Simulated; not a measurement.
# LaSn2Ni2, r2SCAN with spin-orbit coupling: a self-consistent calculation at fixed positions

Program: an electronic-structure code (development build), plane waves with its own PAW datasets. The cell is a known structure type with other elements put in, then strained and with its atoms displaced. It was generated, and needn't be a real material.

## Input

Lengths are in Å, energies in eV and positions fractional. Keys for the starting density, mixing and convergence are left out.

```yaml
crystal:
  lattice:
    - [9.4e-05, 4.386786, 0.021887]
    - [4.401248, 9.4e-05, 0.040832]
    - [2.154003, 2.168426, -5.153894]
  atoms:
    - { symbol: La, position: [0.029028, 0.057306, 0.951823] }
    - { symbol: Sn, position: [0.378677, 0.361782, 0.263279] }
    - { symbol: Sn, position: [0.687479, 0.583401, 0.709127] }
    - { symbol: Ni, position: [0.71654, 0.228185, 0.485662], spin: 2, spin_axis: [0.35948, 0.36189, -0.86012] }
    - { symbol: Ni, position: [0.28653, 0.715262, 0.560078], spin: 2, spin_axis: [0.35948, 0.36189, -0.86012] }
kpoints:
  mp_grid: { grid: [5, 5, 4], shift: [0.5, 0.0, 0.0] }
magnetization:
  noncollinear: true
  spin_orbit: true
scf:
  occupations: { method: fermi_dirac }
hamiltonian:
  pseudopotentials: { kind: paw_fr }
  xc: r2scan
basis:
  ecutwfc: 500
```

## Result

- Free energy: -29996.5274 eV per cell, -5999.3055 eV per atom (its zero depends on the PAW datasets)
- Energy extrapolated to zero smearing: -29996.4699 eV per cell
- Valence electrons: 75
- k-points at the start of the run: 100
- Spin: spinor wavefunctions, with every site's spin moment under 0.01 μB

Electrons near each atom are the smooth valence density's integral over a sphere (radii in Å: La 1.40, Sn 1.40, Ni 1.38). The spheres may overlap, only waves up to 11 Å⁻¹ are summed, and the values aren't ionic charges.

| Atom | Electrons |
|---|---|
| La 1 | 8.22 |
| Sn 2 | 12.52 |
| Sn 3 | 12.76 |
| Ni 4 | 17.93 |
| Ni 5 | 17.96 |

Long-wave Fourier components of the smooth valence density, as the integral over the cell of the density times exp(-iG·r), in electrons:

| h k l | d, Å | Re | Im |
|---|---|---|---|
| 0 0 1 | 5.184 | -28.1 | 6.49 |
| 0 1 0 | 4.078 | -11.0 | -5.09 |
| 1 0 0 | 4.054 | -12.0 | 1.33 |
| 1 0 1 | 4.026 | 4.89 | 0.42 |
| 0 1 1 | 4.025 | -9.77 | -3.17 |
| 1 -1 0 | 3.107 | -7.30 | -0.28 |
| 1 1 1 | 3.107 | -4.66 | -0.76 |
| 0 1 -1 | 2.743 | 20.8 | 1.17 |
| 1 0 -1 | 2.728 | 15.6 | -5.55 |
| 1 0 2 | 2.702 | -0.85 | 5.76 |
| 0 1 2 | 2.694 | 26.8 | 4.29 |
| 1 1 0 | 2.688 | 26.4 | 2.67 |
| 1 -1 1 | 2.672 | 25.6 | -6.35 |
| 1 -1 -1 | 2.658 | 23.1 | 1.34 |

This state isn't known to be the ground state.
